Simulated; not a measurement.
# Ge8Li4Ca4, a composed functional: a self-consistent calculation at fixed positions

Program: an electronic-structure code (development build), plane waves with its own PAW datasets. The cell is strained, with displaced atoms. It was generated, and needn't be a real material.

## Input

Lengths are in Å, energies in eV and positions fractional. Keys for the starting density, mixing and convergence are left out.

```yaml
crystal:
  lattice:
    - [7.92882, 0.150789, 0.147843]
    - [0.073432, 3.972392, 0.044372]
    - [0.197307, 0.1216, 10.86575]
  atoms:
    - { symbol: Ge, position: [0.645985, 0.308811, 0.676964] }
    - { symbol: Ge, position: [0.864422, 0.756188, 0.149147] }
    - { symbol: Ge, position: [0.129273, 0.217771, 0.845279] }
    - { symbol: Ge, position: [0.346046, 0.77347, 0.324275] }
    - { symbol: Li, position: [0.988435, 0.207197, 0.614991] }
    - { symbol: Li, position: [0.495607, 0.735034, 0.104229] }
    - { symbol: Li, position: [0.523432, 0.234671, 0.866125] }
    - { symbol: Li, position: [0.995814, 0.735315, 0.368039] }
    - { symbol: Ge, position: [0.239722, 0.273925, 0.432725] }
    - { symbol: Ge, position: [0.261422, 0.653561, 0.931223] }
    - { symbol: Ge, position: [0.74261, 0.231207, 0.052094] }
    - { symbol: Ge, position: [0.760632, 0.752227, 0.569129] }
    - { symbol: Ca, position: [0.097176, 0.266756, 0.136379] }
    - { symbol: Ca, position: [0.378859, 0.769724, 0.617044] }
    - { symbol: Ca, position: [0.642791, 0.206565, 0.343537] }
    - { symbol: Ca, position: [0.866768, 0.748059, 0.853851] }
kpoints:
  mp_grid: { grid: [3, 5, 2], shift: [0.0, 0.0, 0.5] }
magnetization:
  spin_polarized: false
scf:
  occupations: { method: cold, width: 0.1776 }
  lower_state_search: "off"
hamiltonian:
  pseudopotentials: { kind: paw }
  xc: { exchange: pbe, correlation: lyp }
basis:
  ecutwfc: 420
```

## Result

- Free energy: -42456.4525 eV per cell, -2653.5283 eV per atom (its zero depends on the PAW datasets)
- Energy extrapolated to zero smearing: -42456.4535 eV per cell
- Valence electrons: 164
- k-points at the start of the run: 15
- Spin: not polarised

Electrons near each atom are the smooth valence density's integral over a sphere (radii in Å: Ge 1.40, Li 1.40, Ca 1.40). The spheres may overlap, only waves up to 11 Å⁻¹ are summed, and the values aren't ionic charges.

| Atom | Electrons |
|---|---|
| Ge 1 | 13.17 |
| Ge 2 | 13.19 |
| Ge 3 | 13.11 |
| Ge 4 | 13.08 |
| Li 5 | 2.66 |
| Li 6 | 2.64 |
| Li 7 | 2.88 |
| Li 8 | 2.70 |
| Ge 9 | 13.06 |
| Ge 10 | 13.07 |
| Ge 11 | 13.10 |
| Ge 12 | 13.08 |
| Ca 13 | 8.59 |
| Ca 14 | 8.49 |
| Ca 15 | 8.45 |
| Ca 16 | 8.52 |

Long-wave Fourier components of the smooth valence density, as its integral over the cell times exp(-iG·r), in electrons:

| h k l | d, Å | Re | Im |
|---|---|---|---|
| 0 0 1 | 10.858 | 3.82 | 0.80 |
| 1 0 0 | 7.921 | 3.73 | 2.91 |
| 1 0 1 | 6.512 | 17.9 | 1.43 |
| 1 0 -1 | 6.292 | 25.6 | 3.75 |
| 0 0 2 | 5.429 | 5.85 | 0.76 |
| 1 0 2 | 4.556 | 46.9 | -1.66 |
| 1 0 -2 | 4.404 | -42.7 | -1.50 |
| 0 1 0 | 3.970 | -4.09 | -0.62 |
| 2 0 0 | 3.960 | -43.9 | 0.68 |
| 2 0 1 | 3.765 | 17.7 | -1.55 |
| 0 1 1 | 3.754 | 3.23 | -8.86 |
| 0 1 -1 | 3.703 | -9.30 | 2.07 |
| 2 0 -1 | 3.678 | -11.4 | -0.92 |
| 0 0 3 | 3.619 | 2.26 | 2.83 |

This state isn't known to be the ground state.
